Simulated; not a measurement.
# Co7B2Y2, PBE: a self-consistent calculation at fixed positions

Program: an electronic-structure code (development build), plane waves with its own PAW datasets. The cell is a crystal's, with a point defect. It was generated, and needn't be a real material.

## Input

Lengths are in Å, energies in eV and positions fractional. Keys for the starting density, mixing and convergence are left out.

```yaml
crystal:
  lattice:
    - [5.166468, -0.040278, 0.026764]
    - [-2.618116, 4.390232, -0.049244]
    - [0.036749, -0.05686, 6.831752]
  atoms:
    - { symbol: Co, position: [0.34295, 0.660367, 0.013535] }
    - { symbol: Co, position: [0.65737, 0.319975, 0.003375] }
    - { symbol: B, position: [0.330862, 0.64997, 0.499414] }
    - { symbol: B, position: [0.64518, 0.325079, 0.507846] }
    - { symbol: "Y", position: [0.968049, 0.986652, 0.491356] }
    - { symbol: "Y", position: [0.036553, 0.037394, 0.00905] }
    - { symbol: Co, position: [0.514542, 0.011683, 0.26793] }
    - { symbol: Co, position: [0.470787, 0.4623, 0.274994] }
    - { symbol: Co, position: [0.996075, 0.507919, 0.714838] }
    - { symbol: Co, position: [0.542767, 0.511481, 0.73113] }
    - { symbol: Co, position: [0.502357, 0.966609, 0.726918] }
kpoints:
  mp_grid: { grid: [4, 4, 3], shift: [0.0, 0.0, 0.0] }
magnetization:
  spin_polarized: false
scf:
  occupations: { method: fermi_dirac }
  lower_state_search: "off"
hamiltonian:
  pseudopotentials: { kind: paw }
  xc: pbe
basis:
  ecutwfc: 420
```

## Result

- Free energy: -43892.3174 eV per cell, -3990.2107 eV per atom (its zero depends on the PAW datasets)
- Energy extrapolated to zero smearing: -43892.0088 eV per cell
- Valence electrons: 147
- k-points at the start of the run: 26
- Spin: not polarised

Electrons near each atom are the smooth valence density's integral over a sphere (radii in Å: Co 1.39, B 1.15, Y 1.40). The spheres may overlap, only waves up to 11 Å⁻¹ are summed, and the values aren't ionic charges.

| Atom | Electrons |
|---|---|
| Co 1 | 16.76 |
| Co 2 | 16.81 |
| B 3 | 2.74 |
| B 4 | 2.83 |
| Y 5 | 8.91 |
| Y 6 | 8.96 |
| Co 7 | 16.92 |
| Co 8 | 16.98 |
| Co 9 | 17.00 |
| Co 10 | 17.05 |
| Co 11 | 17.00 |

Long-wave Fourier components of the smooth valence density, as its integral over the cell times exp(-iG·r), in electrons:

| h k l | d, Å | Re | Im |
|---|---|---|---|
| 0 0 1 | 6.831 | 14.7 | 13.0 |
| 1 -1 0 | 4.478 | -15.1 | 0.60 |
| 1 0 0 | 4.417 | -47.0 | 2.77 |
| 0 1 0 | 4.369 | -16.2 | -1.87 |
| 1 -1 1 | 3.775 | -7.44 | -13.2 |
| 1 -1 -1 | 3.715 | -9.66 | 13.5 |
| 1 0 1 | 3.710 | -15.4 | 10.9 |
| 0 1 -1 | 3.708 | -0.21 | 11.3 |
| 1 0 -1 | 3.708 | -2.80 | -16.7 |
| 0 1 1 | 3.654 | -16.2 | -16.9 |
| 0 0 2 | 3.415 | -21.9 | -8.60 |
| 1 -1 2 | 2.739 | 9.39 | 9.89 |
| 0 1 -2 | 2.712 | 3.96 | -6.80 |
| 1 0 2 | 2.703 | 29.1 | -6.41 |

This state isn't known to be the ground state.
